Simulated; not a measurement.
# ZrCs2Cl5Br, PBE: a self-consistent calculation at fixed positions

Program: an electronic-structure code (development build), plane waves with its own PAW datasets. The cell is a crystal's, with a point defect. It was generated, and needn't be a real material.

## Input

Lengths are in Å, energies in eV and positions fractional. Keys for the starting density, mixing and convergence are left out.

```yaml
crystal:
  lattice:
    - [0.208425, 5.31651, 5.118822]
    - [5.526223, 0.068625, 5.258622]
    - [5.420346, 5.350433, 0.174502]
  atoms:
    - { symbol: Zr, position: [0.998911, 0.992635, 0.005325] }
    - { symbol: Cs, position: [0.196935, 0.280989, 0.25537] }
    - { symbol: Cs, position: [0.762311, 0.771593, 0.738382] }
    - { symbol: Cl, position: [0.768248, 0.240843, 0.232635] }
    - { symbol: Br, position: [0.227225, 0.762221, 0.238902] }
    - { symbol: Cl, position: [0.247595, 0.755404, 0.765584] }
    - { symbol: Cl, position: [0.773608, 0.23948, 0.754631] }
    - { symbol: Cl, position: [0.240926, 0.242636, 0.758049] }
    - { symbol: Cl, position: [0.731727, 0.767306, 0.256664] }
kpoints:
  mp_grid: { grid: [3, 3, 3], shift: [0.5, 0.5, 0.0] }
magnetization:
  spin_polarized: false
scf:
  occupations: { method: gaussian, width: 0.2209 }
  lower_state_search: "off"
hamiltonian:
  pseudopotentials: { kind: paw }
  xc: pbe
basis:
  ecutwfc: 420
```

## Result

- Free energy: -23723.2947 eV per cell, -2635.9216 eV per atom (its zero depends on the PAW datasets)
- Energy extrapolated to zero smearing: -23723.2947 eV per cell
- Valence electrons: 72
- k-points at the start of the run: 14
- Spin: not polarised

Electrons near each atom are the smooth valence density's integral over a sphere (radii in Å: Zr 1.40, Cs 1.40, Cl 1.28, Br 1.40). The spheres may overlap, only waves up to 11 Å⁻¹ are summed, and the values aren't ionic charges.

| Atom | Electrons |
|---|---|
| Zr 1 | 9.94 |
| Cs 2 | 6.69 |
| Cs 3 | 6.69 |
| Cl 4 | 6.22 |
| Br 5 | 6.19 |
| Cl 6 | 6.22 |
| Cl 7 | 6.23 |
| Cl 8 | 6.23 |
| Cl 9 | 6.22 |

Long-wave Fourier components of the smooth valence density, as its integral over the cell times exp(-iG·r), in electrons:

| h k l | d, Å | Re | Im |
|---|---|---|---|
| 1 1 1 | 6.238 | 11.0 | 0.51 |
| 0 1 0 | 6.134 | 11.5 | 0.12 |
| 0 0 1 | 5.965 | 10.6 | 0.03 |
| 1 0 0 | 5.917 | 14.2 | 0.66 |
| 0 1 1 | 5.361 | 8.18 | 0.98 |
| 1 0 1 | 5.298 | 9.16 | -2.21 |
| 1 1 0 | 5.095 | 8.03 | -0.25 |
| 1 2 1 | 3.809 | 6.19 | -0.69 |
| 1 1 2 | 3.805 | 7.59 | -0.40 |
| 1 -1 0 | 3.733 | 6.76 | 3.80 |
| 2 1 1 | 3.683 | 6.92 | -0.48 |
| 0 1 -1 | 3.662 | 6.93 | -0.87 |
| 1 0 -1 | 3.587 | 5.57 | 0.21 |
| 1 2 2 | 3.289 | 6.42 | 0.76 |

This state isn't known to be the ground state.
